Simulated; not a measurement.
# O12Cd2V4, PBE +U: a self-consistent calculation at fixed positions

Program: an electronic-structure code (development build), plane waves with its own PAW datasets. The cell matches entry 1527174 of the Crystallography Open Database, at 1.010 times its volume per atom.

## Input

Lengths are in Å, energies in eV and positions fractional. Keys for the starting density, mixing and convergence are left out.

```yaml
crystal:
  lattice:
    - [4.69468486, 1.78978903, 0.0]
    - [9.38936971, -3.57957807, 0.0]
    - [2.6232348, 0.0, -6.49274063]
  atoms:
    - { symbol: O, position: [0.306, 0.153, 0.5623] }
    - { symbol: O, position: [0.306, 0.653, 0.5623] }
    - { symbol: O, position: [0.694, 0.347, 0.4377] }
    - { symbol: O, position: [0.694, 0.847, 0.4377] }
    - { symbol: Cd, position: [0.0, 0.0, 0.0] }
    - { symbol: Cd, position: [0.0, 0.5, 0.0] }
    - { symbol: V, position: [0.188, 0.094, 0.3603] }
    - { symbol: V, position: [0.188, 0.594, 0.3603] }
    - { symbol: V, position: [0.812, 0.406, 0.6397] }
    - { symbol: V, position: [0.812, 0.906, 0.6397] }
    - { symbol: O, position: [0.331, 0.1655, 0.1265] }
    - { symbol: O, position: [0.331, 0.6655, 0.1265] }
    - { symbol: O, position: [0.669, 0.3345, 0.8735] }
    - { symbol: O, position: [0.669, 0.8345, 0.8735] }
    - { symbol: O, position: [0.027, 0.0135, 0.3024] }
    - { symbol: O, position: [0.027, 0.5135, 0.3024] }
    - { symbol: O, position: [0.973, 0.4865, 0.6976] }
    - { symbol: O, position: [0.973, 0.9865, 0.6976] }
kpoints:
  mp_grid: { grid: [5, 3, 3], shift: [0.0, 0.5, 0.0] }
magnetization:
  spin_polarized: false
scf:
  occupations: { method: fermi_dirac }
hamiltonian:
  pseudopotentials: { kind: paw }
  xc: pbe
  hubbard:
    projectors: all-electron-ortho-atomic
    sites: [{ species: V, l: d, u: 4.3, j: 0.74 }]
basis:
  ecutwfc: 420
```

## Result

- Free energy: -34960.1168 eV per cell, -1942.2287 eV per atom (its zero depends on the PAW datasets)
- Energy extrapolated to zero smearing: -34960.1168 eV per cell
- Valence electrons: 164
- k-points at the start of the run: 23
- Spin: not polarised

Electrons near each atom are the smooth valence density's integral over a sphere (radii in Å: O 0.95, Cd 1.40, V 1.40). The spheres may overlap, only waves up to 11 Å⁻¹ are summed, and the values aren't ionic charges.

| Atom | Electrons |
|---|---|
| O 1 | 5.77 |
| O 2 | 5.77 |
| O 3 | 5.77 |
| O 4 | 5.77 |
| Cd 5 | 18.64 |
| Cd 6 | 18.64 |
| V 7 | 14.09 |
| V 8 | 14.09 |
| V 9 | 14.09 |
| V 10 | 14.09 |
| O 11 | 5.70 |
| O 12 | 5.70 |
| O 13 | 5.70 |
| O 14 | 5.70 |
| O 15 | 5.69 |
| O 16 | 5.69 |
| O 17 | 5.69 |
| O 18 | 5.69 |

Eigenvalues of the Hubbard occupation matrices (for one spin):

- V 7 3d: 0.26 0.29 0.30 0.36 0.37
- V 8 3d: 0.26 0.29 0.30 0.36 0.37
- V 9 3d: 0.26 0.29 0.30 0.36 0.37
- V 10 3d: 0.26 0.29 0.30 0.36 0.37

Long-wave Fourier components of the smooth valence density, as its integral over the cell times exp(-iG·r), in electrons:

| h k l | d, Å | Re | Im |
|---|---|---|---|
| 0 0 1 | 6.493 | -5.55 | 0.00 |
| 1 2 1 | 4.473 | 30.6 | 0.00 |
| 1 2 0 | 4.353 | -3.30 | 0.00 |
| 1 0 0 | 3.311 | 44.4 | 0.00 |
| 0 2 0 | 3.311 | 44.4 | 0.00 |
| 1 2 2 | 3.251 | 60.6 | 0.00 |
| 0 0 2 | 3.246 | 19.8 | 0.00 |
| 1 0 1 | 3.136 | -18.3 | 0.00 |
| 0 2 1 | 3.136 | -18.3 | 0.00 |
| 1 2 -1 | 3.116 | 60.3 | 0.00 |
| 1 0 -1 | 2.793 | 41.7 | 0.00 |
| 0 2 -1 | 2.793 | 41.7 | 0.00 |
| 1 0 2 | 2.503 | 9.02 | 0.00 |
| 0 2 2 | 2.503 | 9.02 | 0.00 |

This state isn't known to be the ground state.
